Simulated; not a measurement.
# WGe2Se4Ga4, r2SCAN +U: a self-consistent calculation at fixed positions

Program: an electronic-structure code (development build), plane waves with its own PAW datasets. The cell is a stack of two films. It was generated, and needn't be a real material.

## Input

Lengths are in Å, energies in eV and positions fractional. Keys for the starting density, mixing and convergence are left out.

```yaml
crystal:
  lattice:
    - [3.604412, 0.008452, -0.011199]
    - [1.811779, 3.95832, -0.128107]
    - [-0.055232, -0.533413, 17.81478]
  atoms:
    - { symbol: W, position: [0.076732, 0.020763, 0.160619], spin: 1.0 }
    - { symbol: Ge, position: [0.534907, 0.176898, 0.034146], spin: 0.0 }
    - { symbol: Ge, position: [0.866905, 0.584982, 0.097834], spin: 0.0 }
    - { symbol: Se, position: [0.711339, 0.677876, 0.706151], spin: 0.0 }
    - { symbol: Se, position: [0.764426, 0.642501, 0.480727], spin: 0.0 }
    - { symbol: Ga, position: [0.44455, 0.33415, 0.932338], spin: 0.0 }
    - { symbol: Ga, position: [0.469776, 0.367489, 0.266289], spin: 0.0 }
    - { symbol: Ga, position: [0.144152, 0.960564, 0.669627], spin: 0.0 }
    - { symbol: Ga, position: [0.134111, 0.979135, 0.543185], spin: 0.0 }
    - { symbol: Se, position: [0.114713, 0.973012, 0.867249], spin: 0.0 }
    - { symbol: Se, position: [0.204382, 0.919337, 0.327346], spin: 0.0 }
kpoints:
  mp_grid: { grid: [6, 5, 1], shift: [0.0, 0.5, 0.0] }
magnetization:
  spin_polarized: true
scf:
  occupations: { method: cold, width: 0.0101 }
hamiltonian:
  pseudopotentials: { kind: paw }
  xc: r2scan
  hubbard:
    projectors: all-electron-ortho-atomic
    sites: [{ species: W, l: d, u: 3.58, j: 0.74 }]
basis:
  ecutwfc: 500
```

## Result

- Free energy: -56070.2006 eV per cell, -5097.2910 eV per atom (its zero depends on the PAW datasets)
- Energy extrapolated to zero smearing: -56070.2005 eV per cell
- Valence electrons: 158
- k-points at the start of the run: 16
- Spin: collinear
- Total spin moment of the cell: about 2.3 μB

Electrons near each atom are the smooth valence density's integral over a sphere (radii in Å: W 1.40, Ge 1.40, Se 1.40, Ga 1.40). The spheres may overlap, only waves up to 11 Å⁻¹ are summed, and the values aren't ionic charges. The spin moments are the program's own, from other spheres that don't overlap.

| Atom | Electrons | Spin moment, μB |
|---|---|---|
| W 1 | 12.26 | 1.38 |
| Ge 2 | 13.40 | -0.01 |
| Ge 3 | 13.21 | -0.04 |
| Se 4 | 15.39 | 0.00 |
| Se 5 | 15.03 | 0.00 |
| Ga 6 | 12.43 | 0.01 |
| Ga 7 | 11.94 | 0.00 |
| Ga 8 | 12.57 | 0.00 |
| Ga 9 | 12.09 | 0.00 |
| Se 10 | 14.96 | 0.01 |
| Se 11 | 14.96 | 0.04 |

Eigenvalues of the Hubbard occupation matrices (spin up; spin down):

- W 1 5d: 0.32 0.65 0.78 0.86 0.90; 0.11 0.13 0.17 0.40 0.64

Long-wave Fourier components of the smooth valence density, as its integral over the cell times exp(-iG·r), in electrons:

| h k l | d, Å | Re | Im |
|---|---|---|---|
| 0 0 1 | 17.790 | 7.14 | -4.29 |
| 0 0 2 | 8.895 | 2.78 | -11.3 |
| 0 0 3 | 5.930 | 5.34 | 4.39 |
| 0 0 4 | 4.447 | 0.80 | 1.52 |
| 0 1 0 | 3.949 | 22.9 | 11.5 |
| 0 1 -1 | 3.905 | 8.16 | -37.6 |
| 0 1 1 | 3.806 | -16.2 | -21.6 |
| 0 1 -2 | 3.693 | -13.5 | -10.9 |
| 0 0 5 | 3.558 | -55.7 | -6.10 |
| 0 1 2 | 3.530 | 1.30 | -6.28 |
| 0 1 -3 | 3.383 | -20.6 | -22.2 |
| 1 1 0 | 3.284 | 15.3 | -20.2 |
| 1 0 0 | 3.273 | 8.11 | -9.23 |
| 1 1 -1 | 3.248 | -12.7 | 31.6 |

This state isn't known to be the ground state.
